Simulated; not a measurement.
# B8Fe8, revPBE: a self-consistent calculation at fixed positions

Program: an electronic-structure code (development build), plane waves with its own PAW datasets. The cell is a known structure type with other elements put in, then strained and with its atoms displaced. It was generated, and needn't be a real material.

## Input

Lengths are in Å, energies in eV and positions fractional. Keys for the starting density, mixing and convergence are left out.

```yaml
crystal:
  lattice:
    - [7.113474, 0.106114, -0.008218]
    - [0.106114, 7.021257, 0.072116]
    - [-0.004582, 0.04021, 3.859645]
  atoms:
    - { symbol: B, position: [0.064549, 0.070617, 0.628653] }
    - { symbol: B, position: [0.431486, 0.060439, 0.135923] }
    - { symbol: B, position: [0.438953, 0.441539, 0.655414] }
    - { symbol: B, position: [0.065147, 0.433847, 0.129757] }
    - { symbol: B, position: [0.563261, 0.927254, 0.863968] }
    - { symbol: B, position: [0.928879, 0.925689, 0.381385] }
    - { symbol: B, position: [0.950065, 0.53249, 0.881358] }
    - { symbol: B, position: [0.574718, 0.568772, 0.396675] }
    - { symbol: Fe, position: [0.150426, 0.13746, 0.131259] }
    - { symbol: Fe, position: [0.370719, 0.13682, 0.641103] }
    - { symbol: Fe, position: [0.370038, 0.384494, 0.077664] }
    - { symbol: Fe, position: [0.13903, 0.378464, 0.639201] }
    - { symbol: Fe, position: [0.629523, 0.882719, 0.393133] }
    - { symbol: Fe, position: [0.855015, 0.863878, 0.899318] }
    - { symbol: Fe, position: [0.866071, 0.607137, 0.379159] }
    - { symbol: Fe, position: [0.633899, 0.614171, 0.880756] }
kpoints:
  mp_grid: { grid: [3, 3, 5], shift: [0.0, 0.0, 0.0] }
magnetization:
  spin_polarized: false
scf:
  occupations: { method: fermi_dirac, width: 0.0168 }
  lower_state_search: "off"
hamiltonian:
  pseudopotentials: { kind: paw }
  xc: revpbe
basis:
  ecutwfc: 420
```

## Result

- Free energy: -37120.9766 eV per cell, -2320.0610 eV per atom (its zero depends on the PAW datasets)
- Energy extrapolated to zero smearing: -37120.9648 eV per cell
- Valence electrons: 152
- k-points at the start of the run: 23
- Spin: not polarised

Electrons near each atom are the smooth valence density's integral over a sphere (radii in Å: B 1.15, Fe 1.40). The spheres may overlap, only waves up to 11 Å⁻¹ are summed, and the values aren't ionic charges.

| Atom | Electrons |
|---|---|
| B 1 | 2.93 |
| B 2 | 3.17 |
| B 3 | 3.46 |
| B 4 | 3.52 |
| B 5 | 3.21 |
| B 6 | 2.99 |
| B 7 | 3.44 |
| B 8 | 3.18 |
| Fe 9 | 16.33 |
| Fe 10 | 16.38 |
| Fe 11 | 16.44 |
| Fe 12 | 16.56 |
| Fe 13 | 16.38 |
| Fe 14 | 16.19 |
| Fe 15 | 16.27 |
| Fe 16 | 16.37 |

Long-wave Fourier components of the smooth valence density, as its integral over the cell times exp(-iG·r), in electrons:

| h k l | d, Å | Re | Im |
|---|---|---|---|
| 1 0 0 | 7.111 | -3.17 | -0.37 |
| 0 1 0 | 7.018 | -4.90 | -2.60 |
| 1 1 0 | 5.072 | -64.4 | 0.40 |
| 1 -1 0 | 4.921 | 59.1 | -0.14 |
| 0 0 1 | 3.859 | 4.12 | 4.36 |
| 2 0 0 | 3.555 | -4.88 | 0.12 |
| 0 2 0 | 3.509 | 11.4 | 1.12 |
| 0 1 1 | 3.412 | -0.17 | -4.41 |
| 1 0 -1 | 3.396 | -3.98 | 1.20 |
| 1 0 1 | 3.388 | 1.26 | -6.30 |
| 0 1 -1 | 3.352 | -5.49 | 1.80 |
| 2 1 0 | 3.211 | -1.59 | -0.35 |
| 1 2 0 | 3.185 | -2.60 | 4.41 |
| 2 -1 0 | 3.134 | -1.71 | -1.85 |

This state isn't known to be the ground state.
